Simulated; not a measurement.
# Hg5O10, PBE: a self-consistent calculation at fixed positions

Program: an electronic-structure code (development build), plane waves with its own PAW datasets. The cell is a slab in vacuum. It was generated, and needn't be a real material.

## Input

Lengths are in Å, energies in eV and positions fractional. Keys for the starting density, mixing and convergence are left out.

```yaml
crystal:
  lattice:
    - [3.534688, 0.0, 0.0]
    - [-0.65329, -3.42997, 0.0]
    - [0.0, 0.0, 23.837179]
  atoms:
    - { symbol: Hg, position: [0.104341, 0.135949, 0.072509] }
    - { symbol: Hg, position: [0.311481, 0.343775, 0.207888] }
    - { symbol: Hg, position: [0.608053, 0.585272, 0.349512] }
    - { symbol: Hg, position: [0.843701, 0.845892, 0.483086] }
    - { symbol: Hg, position: [0.082186, 0.117051, 0.621633] }
    - { symbol: O, position: [0.500096, 0.533899, 0.029576] }
    - { symbol: O, position: [0.739684, 0.699219, 0.167814] }
    - { symbol: O, position: [0.995642, 0.005023, 0.307537] }
    - { symbol: O, position: [0.258807, 0.218954, 0.447124] }
    - { symbol: O, position: [0.463305, 0.533997, 0.587597] }
    - { symbol: O, position: [0.707943, 0.731563, 0.105916] }
    - { symbol: O, position: [0.927073, 0.997903, 0.243436] }
    - { symbol: O, position: [0.22537, 0.176484, 0.38373] }
    - { symbol: O, position: [0.451243, 0.409386, 0.520547] }
    - { symbol: O, position: [0.676646, 0.672972, 0.665394] }
kpoints:
  mp_grid: { grid: [5, 5, 1], shift: [0.0, 0.0, 0.0] }
magnetization:
  spin_polarized: false
scf:
  occupations: { method: fermi_dirac }
  lower_state_search: "off"
hamiltonian:
  pseudopotentials: { kind: paw }
  xc: pbe
basis:
  ecutwfc: 420
```

## Result

- Free energy: -74709.8678 eV per cell, -4980.6579 eV per atom (its zero depends on the PAW datasets)
- Energy extrapolated to zero smearing: -74709.6948 eV per cell
- Valence electrons: 160
- k-points at the start of the run: 13
- Spin: not polarised

Electrons near each atom are the smooth valence density's integral over a sphere (radii in Å: Hg 1.40, O 0.95). The spheres may overlap, only waves up to 11 Å⁻¹ are summed, and the values aren't ionic charges.

| Atom | Electrons |
|---|---|
| Hg 1 | 18.72 |
| Hg 2 | 18.96 |
| Hg 3 | 18.74 |
| Hg 4 | 18.72 |
| Hg 5 | 18.62 |
| O 6 | 5.38 |
| O 7 | 5.64 |
| O 8 | 5.57 |
| O 9 | 5.64 |
| O 10 | 5.49 |
| O 11 | 5.63 |
| O 12 | 5.68 |
| O 13 | 5.65 |
| O 14 | 5.51 |
| O 15 | 5.33 |

Long-wave Fourier components of the smooth valence density, as its integral over the cell times exp(-iG·r), in electrons:

| h k l | d, Å | Re | Im |
|---|---|---|---|
| 0 0 1 | 23.837 | -35.1 | -50.7 |
| 0 0 2 | 11.919 | 13.1 | -33.7 |
| 0 0 3 | 7.946 | 5.19 | -3.84 |
| 0 0 4 | 5.959 | -13.9 | -8.27 |
| 0 0 5 | 4.767 | 3.58 | -23.4 |
| 0 0 6 | 3.973 | 10.9 | -6.50 |
| 1 0 0 | 3.472 | 6.61 | -4.01 |
| 1 0 1 | 3.436 | -1.32 | -4.00 |
| 1 0 -1 | 3.436 | 1.85 | -12.9 |
| 0 1 0 | 3.430 | 2.55 | -8.75 |
| 0 0 7 | 3.405 | -54.2 | -26.0 |
| 0 1 1 | 3.395 | -6.32 | -1.04 |
| 0 1 -1 | 3.395 | 0.84 | -13.1 |
| 1 0 2 | 3.334 | -7.24 | -10.4 |

This state isn't known to be the ground state.
